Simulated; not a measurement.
# P4Ni4Eu2, r2SCAN: a self-consistent calculation at fixed positions

Program: an electronic-structure code (development build), plane waves with its own PAW datasets. The cell is strained, with displaced atoms. It was generated, and needn't be a real material.

## Input

Lengths are in Å, energies in eV and positions fractional. Keys for the starting density, mixing and convergence are left out.

```yaml
crystal:
  lattice:
    - [-2.148783, 5.843559, 4.885453]
    - [3.931206, -0.081345, -0.050873]
    - [1.986093, 1.914953, -4.912065]
  atoms:
    - { symbol: P, position: [0.182319, 0.391725, 0.36845] }
    - { symbol: P, position: [0.689749, 0.407721, 0.927424] }
    - { symbol: P, position: [0.285053, 0.664851, 0.038986] }
    - { symbol: P, position: [0.799905, 0.637222, 0.589653] }
    - { symbol: Ni, position: [0.351988, 0.284828, 0.84565] }
    - { symbol: Ni, position: [0.864263, 0.243303, 0.38612] }
    - { symbol: Ni, position: [0.144939, 0.723127, 0.614232] }
    - { symbol: Ni, position: [0.617872, 0.768653, 0.127945] }
    - { symbol: Eu, position: [0.011701, 0.97361, 0.005389] }
    - { symbol: Eu, position: [0.534114, 0.020106, 0.519628] }
kpoints:
  mp_grid: { grid: [3, 5, 4], shift: [0.5, 0.0, 0.5] }
magnetization:
  spin_polarized: false
scf:
  occupations: { method: fermi_dirac, width: 0.0121 }
hamiltonian:
  pseudopotentials: { kind: paw }
  xc: r2scan
basis:
  ecutwfc: 500
```

## Result

- Free energy: -43971.9426 eV per cell, -4397.1943 eV per atom (its zero depends on the PAW datasets)
- Energy extrapolated to zero smearing: -43971.9418 eV per cell
- Valence electrons: 126
- k-points at the start of the run: 30
- Spin: not polarised

Electrons near each atom are the smooth valence density's integral over a sphere (radii in Å: P 1.39, Ni 1.38, Eu 1.40). The spheres may overlap, only waves up to 11 Å⁻¹ are summed, and the values aren't ionic charges.

| Atom | Electrons |
|---|---|
| P 1 | 5.03 |
| P 2 | 4.99 |
| P 3 | 5.20 |
| P 4 | 5.05 |
| Ni 5 | 17.90 |
| Ni 6 | 17.93 |
| Ni 7 | 17.97 |
| Ni 8 | 17.85 |
| Eu 9 | 14.94 |
| Eu 10 | 14.86 |

Long-wave Fourier components of the smooth valence density, as the integral over the cell of the density times exp(-iG·r), in electrons:

| h k l | d, Å | Re | Im |
|---|---|---|---|
| 1 0 0 | 7.187 | -0.24 | -0.72 |
| 0 0 1 | 5.002 | -2.72 | 2.92 |
| 1 0 -1 | 4.879 | -34.8 | -1.42 |
| 1 -1 -1 | 3.676 | 20.7 | -3.69 |
| 1 0 1 | 3.612 | 19.6 | -5.58 |
| 0 1 0 | 3.612 | 11.9 | 1.62 |
| 2 0 0 | 3.594 | 4.88 | -7.62 |
| 1 -1 0 | 3.494 | -2.23 | 7.01 |
| 2 0 -1 | 3.476 | 6.59 | 4.73 |
| 0 1 1 | 3.409 | 2.81 | 0.66 |
| 2 -1 -1 | 3.152 | 4.84 | -9.99 |
| 1 1 0 | 3.013 | 1.08 | 6.71 |
| 2 -1 0 | 2.819 | -26.9 | -8.70 |
| 1 1 1 | 2.703 | -30.0 | -5.44 |

This state isn't known to be the ground state. Spin polarisation was switched off, and a magnetic state may lie much lower.
